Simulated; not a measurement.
# Ba2H2Cl2, r2SCAN: a self-consistent calculation at fixed positions

Program: an electronic-structure code (development build), plane waves with its own PAW datasets. The cell is strained, with displaced atoms. It was generated, and needn't be a real material.

## Input

Lengths are in Å, energies in eV and positions fractional. Keys for the starting density, mixing and convergence are left out.

```yaml
crystal:
  lattice:
    - [4.541749, -0.073355, 0.000919]
    - [-0.073355, 4.43992, -0.043201]
    - [0.001501, -0.070584, 7.186947]
  atoms:
    - { symbol: Ba, position: [0.973644, 0.533648, 0.203978] }
    - { symbol: Ba, position: [0.498633, 0.043813, 0.776073] }
    - { symbol: H, position: [0.016513, 0.020829, 0.048563] }
    - { symbol: H, position: [0.528534, 0.427608, 0.974634] }
    - { symbol: Cl, position: [0.989896, 0.477339, 0.619482] }
    - { symbol: Cl, position: [0.482723, 0.002906, 0.35315] }
kpoints:
  mp_grid: { grid: [4, 4, 3], shift: [0.5, 0.5, 0.0] }
magnetization:
  spin_polarized: false
scf:
  occupations: { method: fermi_dirac }
  lower_state_search: "off"
hamiltonian:
  pseudopotentials: { kind: paw }
  xc: r2scan
basis:
  ecutwfc: 500
```

## Result

- Free energy: -14138.2522 eV per cell, -2356.3754 eV per atom (its zero depends on the PAW datasets)
- Energy extrapolated to zero smearing: -14138.2522 eV per cell
- Valence electrons: 36
- k-points at the start of the run: 24
- Spin: not polarised

Electrons near each atom are the smooth valence density's integral over a sphere (radii in Å: Ba 1.40, H 0.66, Cl 1.28). The spheres may overlap, only waves up to 11 Å⁻¹ are summed, and the values aren't ionic charges.

| Atom | Electrons |
|---|---|
| Ba 1 | 7.34 |
| Ba 2 | 7.35 |
| H 3 | 0.65 |
| H 4 | 0.67 |
| Cl 5 | 6.25 |
| Cl 6 | 6.25 |

Long-wave Fourier components of the smooth valence density, as its integral over the cell times exp(-iG·r), in electrons:

| h k l | d, Å | Re | Im |
|---|---|---|---|
| 0 0 1 | 7.186 | -2.80 | -0.70 |
| 1 0 0 | 4.540 | -0.05 | 0.77 |
| 0 1 0 | 4.438 | 0.07 | -1.77 |
| 1 0 -1 | 3.838 | -0.18 | 3.48 |
| 1 0 1 | 3.838 | 0.12 | -2.68 |
| 0 1 -1 | 3.809 | -2.70 | -1.86 |
| 0 1 1 | 3.743 | 2.65 | 1.89 |
| 0 0 2 | 3.593 | -7.24 | -1.41 |
| 1 -1 0 | 3.227 | -13.6 | -3.18 |
| 1 1 0 | 3.123 | -13.0 | 0.02 |
| 1 -1 1 | 2.959 | 4.03 | -0.86 |
| 1 -1 -1 | 2.928 | 5.40 | -0.96 |
| 1 1 -1 | 2.879 | 5.10 | 0.57 |
| 1 1 1 | 2.850 | 4.02 | 1.20 |

This state isn't known to be the ground state.
